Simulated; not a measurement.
# EuC2, PBE: a self-consistent calculation at fixed positions

Program: an electronic-structure code (development build), plane waves with its own PAW datasets. The cell is a known structure type with other elements put in, then strained and with its atoms displaced. It was generated, and needn't be a real material.

## Input

Lengths are in Å, energies in eV and positions fractional. Keys for the starting density, mixing and convergence are left out.

```yaml
crystal:
  lattice:
    - [-0.106903, 2.591825, 2.724148]
    - [2.699014, -0.077427, 2.694671]
    - [2.753103, 2.616437, -0.131515]
  atoms:
    - { symbol: Eu, position: [0.01467, 0.984079, 0.985155] }
    - { symbol: C, position: [0.246802, 0.239681, 0.242727] }
    - { symbol: C, position: [0.761951, 0.742011, 0.775689] }
kpoints:
  mp_grid: { grid: [6, 6, 6], shift: [0.5, 0.5, 0.0] }
magnetization:
  spin_polarized: false
scf:
  occupations: { method: fermi_dirac }
  lower_state_search: "off"
hamiltonian:
  pseudopotentials: { kind: paw }
  xc: pbe
basis:
  ecutwfc: 420
```

## Result

- Free energy: -9258.1030 eV per cell, -3086.0343 eV per atom (its zero depends on the PAW datasets)
- Energy extrapolated to zero smearing: -9257.8903 eV per cell
- Valence electrons: 25
- k-points at the start of the run: 108
- Spin: not polarised

Electrons near each atom are the smooth valence density's integral over a sphere (radii in Å: Eu 1.40, C 1.06). The spheres may overlap, only waves up to 11 Å⁻¹ are summed, and the values aren't ionic charges.

| Atom | Electrons |
|---|---|
| Eu 1 | 15.29 |
| C 2 | 3.47 |
| C 3 | 3.50 |

Long-wave Fourier components of the smooth valence density, as the integral over the cell of the density times exp(-iG·r), in electrons:

| h k l | d, Å | Re | Im |
|---|---|---|---|
| 0 0 1 | 3.229 | 10.7 | 0.94 |
| 1 0 0 | 3.190 | 10.3 | -0.94 |
| 0 1 0 | 3.153 | 10.0 | 1.01 |
| 1 1 1 | 3.032 | 8.85 | 1.01 |
| 0 1 1 | 2.776 | 4.57 | 1.73 |
| 1 1 0 | 2.770 | 4.71 | -0.05 |
| 1 0 1 | 2.641 | 4.56 | 0.35 |
| 1 0 -1 | 2.021 | 8.07 | -1.00 |
| 0 1 -1 | 1.949 | 7.63 | 0.29 |
| 1 -1 0 | 1.934 | 7.42 | -1.21 |
| 1 2 1 | 1.906 | 7.07 | 1.10 |
| 1 1 2 | 1.893 | 7.00 | 0.83 |
| 2 1 1 | 1.876 | 6.98 | -0.06 |
| 1 1 -1 | 1.706 | 4.14 | -0.34 |

This state isn't known to be the ground state. Spin polarisation was switched off, and a magnetic state may lie much lower.
